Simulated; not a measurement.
# Si4Ir4Ho4, a composed functional: a self-consistent calculation at fixed positions

Program: an electronic-structure code (development build), plane waves with its own PAW datasets. The cell is strained, with displaced atoms. It was generated, and needn't be a real material.

## Input

Lengths are in Å, energies in eV and positions fractional. Keys for the starting density, mixing and convergence are left out.

```yaml
crystal:
  lattice:
    - [6.856315, -0.203777, 0.125563]
    - [-0.12561, 4.123782, -0.08735]
    - [0.138173, -0.155939, 8.001188]
  atoms:
    - { symbol: Si, position: [0.704834, 0.25435, 0.398315] }
    - { symbol: Si, position: [0.801135, 0.758994, 0.884959] }
    - { symbol: Si, position: [0.209182, 0.269799, 0.120059] }
    - { symbol: Si, position: [0.299287, 0.751369, 0.601914] }
    - { symbol: Ir, position: [0.342653, 0.256879, 0.426518] }
    - { symbol: Ir, position: [0.152002, 0.751823, 0.93518] }
    - { symbol: Ir, position: [0.847595, 0.253879, 0.056054] }
    - { symbol: Ir, position: [0.663741, 0.741949, 0.563513] }
    - { symbol: Ho, position: [0.00111, 0.239656, 0.688038] }
    - { symbol: Ho, position: [0.508742, 0.739909, 0.186514] }
    - { symbol: Ho, position: [0.488392, 0.218805, 0.811177] }
    - { symbol: Ho, position: [0.00785, 0.732305, 0.317943] }
kpoints:
  mp_grid: { grid: [3, 5, 3], shift: [0.0, 0.0, 0.0] }
magnetization:
  spin_polarized: false
scf:
  occupations: { method: fermi_dirac, width: 0.1303 }
hamiltonian:
  pseudopotentials: { kind: paw }
  xc: { exchange: r2scan, correlation: pbe }
basis:
  ecutwfc: 500
```

## Result

- Free energy: -95658.5937 eV per cell, -7971.5495 eV per atom (its zero depends on the PAW datasets)
- Energy extrapolated to zero smearing: -95657.5324 eV per cell
- Valence electrons: 168
- k-points at the start of the run: 23
- Spin: not polarised

Electrons near each atom are the smooth valence density's integral over a sphere (radii in Å: Si 1.40, Ir 1.40, Ho 1.40). The spheres may overlap, only waves up to 11 Å⁻¹ are summed, and the values aren't ionic charges.

| Atom | Electrons |
|---|---|
| Si 1 | 3.65 |
| Si 2 | 3.65 |
| Si 3 | 3.57 |
| Si 4 | 3.61 |
| Ir 5 | 16.08 |
| Ir 6 | 16.00 |
| Ir 7 | 16.00 |
| Ir 8 | 16.08 |
| Ho 9 | 18.94 |
| Ho 10 | 18.92 |
| Ho 11 | 18.91 |
| Ho 12 | 18.94 |

Long-wave Fourier components of the smooth valence density, as its integral over the cell times exp(-iG·r), in electrons:

| h k l | d, Å | Re | Im |
|---|---|---|---|
| 0 0 1 | 7.993 | -0.37 | 0.23 |
| 1 0 0 | 6.844 | 1.36 | -1.10 |
| 1 0 1 | 5.287 | 3.39 | 1.31 |
| 1 0 -1 | 5.114 | 4.03 | -1.35 |
| 0 1 0 | 4.116 | -0.15 | 0.23 |
| 0 0 2 | 3.996 | -8.58 | 2.51 |
| 0 1 -1 | 3.719 | -31.0 | -7.34 |
| 1 -1 0 | 3.623 | -0.28 | -0.53 |
| 0 1 1 | 3.602 | 34.5 | 5.77 |
| 1 0 2 | 3.503 | 25.7 | 3.69 |
| 1 1 0 | 3.439 | -4.01 | -0.24 |
| 2 0 0 | 3.422 | 36.0 | -0.54 |
| 1 0 -2 | 3.401 | -21.1 | 1.70 |
| 1 -1 1 | 3.367 | -29.3 | -0.12 |

This state isn't known to be the ground state.
